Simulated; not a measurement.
# O6Ba2YRu, PBE: a self-consistent calculation at fixed positions

Program: an electronic-structure code (development build), plane waves with its own PAW datasets. The cell matches entry 1529601 of the Crystallography Open Database, at 0.985 times its volume per atom.

## Input

Lengths are in Å, energies in eV and positions fractional. Keys for the starting density, mixing and convergence are left out.

```yaml
crystal:
  lattice:
    - [0.0, 4.147815, 4.147815]
    - [4.147815, 0.0, 4.147815]
    - [4.147815, 4.147815, 0.0]
  atoms:
    - { symbol: O, position: [0.7343, 0.2657, 0.2657] }
    - { symbol: O, position: [0.2657, 0.7343, 0.2657] }
    - { symbol: O, position: [0.2657, 0.7343, 0.7343] }
    - { symbol: O, position: [0.7343, 0.2657, 0.7343] }
    - { symbol: O, position: [0.2657, 0.2657, 0.7343] }
    - { symbol: O, position: [0.7343, 0.7343, 0.2657] }
    - { symbol: Ba, position: [0.25, 0.25, 0.25] }
    - { symbol: Ba, position: [0.75, 0.75, 0.75] }
    - { symbol: "Y", position: [0.0, 0.0, 0.0] }
    - { symbol: Ru, position: [0.5, 0.5, 0.5] }
kpoints:
  mp_grid: { grid: [4, 4, 4], shift: [0.0, 0.0, 0.0] }
magnetization:
  spin_polarized: false
scf:
  occupations: { method: fermi_dirac, width: 0.0365 }
  lower_state_search: "off"
hamiltonian:
  pseudopotentials: { kind: paw }
  xc: pbe
basis:
  ecutwfc: 420
```

## Result

- Free energy: -25040.3781 eV per cell, -2504.0378 eV per atom (its zero depends on the PAW datasets)
- Energy extrapolated to zero smearing: -25040.3617 eV per cell
- Valence electrons: 83
- k-points at the start of the run: 8
- Spin: not polarised

Electrons near each atom are the smooth valence density's integral over a sphere (radii in Å: O 0.95, Ba 1.40, Y 1.40, Ru 1.40). The spheres may overlap, only waves up to 11 Å⁻¹ are summed, and the values aren't ionic charges.

| Atom | Electrons |
|---|---|
| O 1 | 5.69 |
| O 2 | 5.69 |
| O 3 | 5.69 |
| O 4 | 5.69 |
| O 5 | 5.69 |
| O 6 | 5.69 |
| Ba 7 | 7.38 |
| Ba 8 | 7.38 |
| Y 9 | 9.30 |
| Ru 10 | 16.02 |

Long-wave Fourier components of the smooth valence density, as its integral over the cell times exp(-iG·r), in electrons:

| h k l | d, Å | Re | Im |
|---|---|---|---|
| 0 0 1 | 4.790 | -8.01 | 0.00 |
| 0 1 0 | 4.790 | -8.01 | 0.00 |
| 1 0 0 | 4.790 | -8.01 | 0.00 |
| 1 1 1 | 4.790 | -8.01 | 0.00 |
| 0 1 1 | 4.148 | 18.7 | 0.00 |
| 1 0 1 | 4.148 | 18.7 | 0.00 |
| 1 1 0 | 4.148 | 18.7 | 0.00 |
| 0 1 -1 | 2.933 | 12.4 | 0.00 |
| 1 0 -1 | 2.933 | 12.4 | 0.00 |
| 1 1 2 | 2.933 | 12.4 | 0.00 |
| 1 2 1 | 2.933 | 12.4 | 0.00 |
| 1 -1 0 | 2.933 | 12.4 | 0.00 |
| 2 1 1 | 2.933 | 12.4 | 0.00 |
| 0 1 2 | 2.501 | -2.88 | 0.00 |

This state isn't known to be the ground state.
